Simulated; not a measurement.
# Ta4O10, r2SCAN: a self-consistent calculation at fixed positions

Program: an electronic-structure code (development build), plane waves with its own PAW datasets. The cell matches entry 2102123 of the Crystallography Open Database, at 1.000 times its volume per atom.

## Input

Lengths are in Å, energies in eV and positions fractional. Keys for the starting density, mixing and convergence are left out.

```yaml
crystal:
  lattice:
    - [6.39265, 2.42685, 0.0]
    - [6.39265, -2.42685, 0.0]
    - [1.36195, 0.0, -5.35719]
  atoms:
    - { symbol: Ta, position: [0.3865, 0.8925, 0.7377] }
    - { symbol: Ta, position: [0.1075, 0.6135, 0.7623] }
    - { symbol: Ta, position: [0.6135, 0.1075, 0.2623] }
    - { symbol: Ta, position: [0.8925, 0.3865, 0.2377] }
    - { symbol: O, position: [0.102, 0.898, 0.75] }
    - { symbol: O, position: [0.898, 0.102, 0.25] }
    - { symbol: O, position: [0.44, 0.338, 0.01] }
    - { symbol: O, position: [0.662, 0.56, 0.49] }
    - { symbol: O, position: [0.56, 0.662, 0.99] }
    - { symbol: O, position: [0.338, 0.44, 0.51] }
    - { symbol: O, position: [0.73, 0.868, 0.645] }
    - { symbol: O, position: [0.132, 0.27, 0.855] }
    - { symbol: O, position: [0.27, 0.132, 0.355] }
    - { symbol: O, position: [0.868, 0.73, 0.145] }
kpoints:
  mp_grid: { grid: [4, 4, 4], shift: [0.5, 0.5, 0.0] }
magnetization:
  spin_polarized: false
scf:
  occupations: { method: fermi_dirac }
  lower_state_search: "off"
hamiltonian:
  pseudopotentials: { kind: paw }
  xc: r2scan
basis:
  ecutwfc: 500
```

## Result

- Free energy: -45478.1264 eV per cell, -3248.4376 eV per atom (its zero depends on the PAW datasets)
- Energy extrapolated to zero smearing: -45478.1264 eV per cell
- Valence electrons: 112
- k-points at the start of the run: 22
- Spin: not polarised

Electrons near each atom are the smooth valence density's integral over a sphere (radii in Å: Ta 1.40, O 0.95). The spheres may overlap, only waves up to 11 Å⁻¹ are summed, and the values aren't ionic charges.

| Atom | Electrons |
|---|---|
| Ta 1 | 12.43 |
| Ta 2 | 12.43 |
| Ta 3 | 12.43 |
| Ta 4 | 12.43 |
| O 5 | 5.86 |
| O 6 | 5.86 |
| O 7 | 5.99 |
| O 8 | 5.99 |
| O 9 | 5.99 |
| O 10 | 5.99 |
| O 11 | 5.85 |
| O 12 | 5.85 |
| O 13 | 5.85 |
| O 14 | 5.85 |

Long-wave Fourier components of the smooth valence density, as its integral over the cell times exp(-iG·r), in electrons:

| h k l | d, Å | Re | Im |
|---|---|---|---|
| 1 1 0 | 6.196 | -10.8 | 0.00 |
| 0 1 0 | 4.519 | -0.62 | 0.00 |
| 1 0 0 | 4.519 | -0.62 | 0.00 |
| 0 1 1 | 3.618 | -26.4 | 0.00 |
| 1 0 1 | 3.618 | 26.4 | 0.00 |
| 0 1 -1 | 3.311 | 19.7 | 0.00 |
| 1 0 -1 | 3.311 | -19.7 | 0.00 |
| 1 2 0 | 3.146 | 2.29 | 0.00 |
| 2 1 0 | 3.146 | 2.29 | 0.00 |
| 2 2 0 | 3.098 | -26.7 | 0.00 |
| 1 2 1 | 2.966 | 18.7 | 0.00 |
| 2 1 1 | 2.966 | -18.7 | 0.00 |
| 1 1 2 | 2.714 | 10.3 | 0.00 |
| 0 0 2 | 2.679 | -18.2 | 0.00 |

This state isn't known to be the ground state.
